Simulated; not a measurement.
# As6PK, a composed functional: a self-consistent calculation at fixed positions

Program: an electronic-structure code (development build), plane waves with its own PAW datasets. The cell is a known structure type with other elements put in, at an estimated volume. It was generated, and needn't be a real material.

## Input

Lengths are in Å, energies in eV and positions fractional. Keys for the starting density, mixing and convergence are left out.

```yaml
crystal:
  lattice:
    - [4.249259, 2.453311, 2.787761]
    - [-4.249259, 2.453311, 2.787761]
    - [0.0, -4.906623, 2.787761]
  atoms:
    - { symbol: As, position: [0.265, 0.265, 0.926] }
    - { symbol: As, position: [0.926, 0.265, 0.265] }
    - { symbol: As, position: [0.265, 0.926, 0.265] }
    - { symbol: As, position: [0.074, 0.735, 0.735] }
    - { symbol: As, position: [0.735, 0.735, 0.074] }
    - { symbol: As, position: [0.735, 0.074, 0.735] }
    - { symbol: P, position: [0.0, 0.0, 0.0] }
    - { symbol: K, position: [0.5, 0.5, 0.5] }
kpoints:
  mp_grid: { grid: [3, 3, 3], shift: [0.5, 0.5, 0.5] }
magnetization:
  spin_polarized: false
scf:
  occupations: { method: fermi_dirac }
  lower_state_search: "off"
hamiltonian:
  pseudopotentials: { kind: paw }
  xc: { exchange: { pbe: 0.74, rpbe: 0.26 }, correlation: lyp }
basis:
  ecutwfc: 420
```

## Result

- Free energy: -31434.5363 eV per cell, -3929.3170 eV per atom (its zero depends on the PAW datasets)
- Energy extrapolated to zero smearing: -31434.4263 eV per cell
- Valence electrons: 104
- k-points at the start of the run: 6
- Spin: not polarised

Electrons near each atom are the smooth valence density's integral over a sphere (radii in Å: As 1.40, P 1.39, K 1.40). The spheres may overlap, only waves up to 11 Å⁻¹ are summed, and the values aren't ionic charges.

| Atom | Electrons |
|---|---|
| As 1 | 14.13 |
| As 2 | 14.13 |
| As 3 | 14.13 |
| As 4 | 14.13 |
| As 5 | 14.13 |
| As 6 | 14.13 |
| P 7 | 6.82 |
| K 8 | 7.93 |

Long-wave Fourier components of the smooth valence density, as its integral over the cell times exp(-iG·r), in electrons:

| h k l | d, Å | Re | Im |
|---|---|---|---|
| 0 1 0 | 5.525 | 14.8 | 0.00 |
| 1 0 0 | 5.525 | 14.8 | 0.00 |
| 0 0 1 | 5.525 | 14.8 | 0.00 |
| 1 -1 0 | 4.249 | 8.03 | 0.00 |
| 0 1 -1 | 4.249 | 8.03 | 0.00 |
| 1 0 -1 | 4.249 | 8.03 | 0.00 |
| 1 1 0 | 3.636 | 2.54 | 0.00 |
| 0 1 1 | 3.636 | 2.54 | 0.00 |
| 1 0 1 | 3.636 | 2.54 | 0.00 |
| 1 1 -1 | 3.368 | 18.1 | 0.00 |
| 1 -1 1 | 3.368 | 18.1 | 0.00 |
| 1 -1 -1 | 3.368 | 18.1 | 0.00 |
| 1 1 1 | 2.788 | -58.0 | 0.00 |
| 0 2 0 | 2.763 | -19.8 | 0.00 |

This state isn't known to be the ground state.
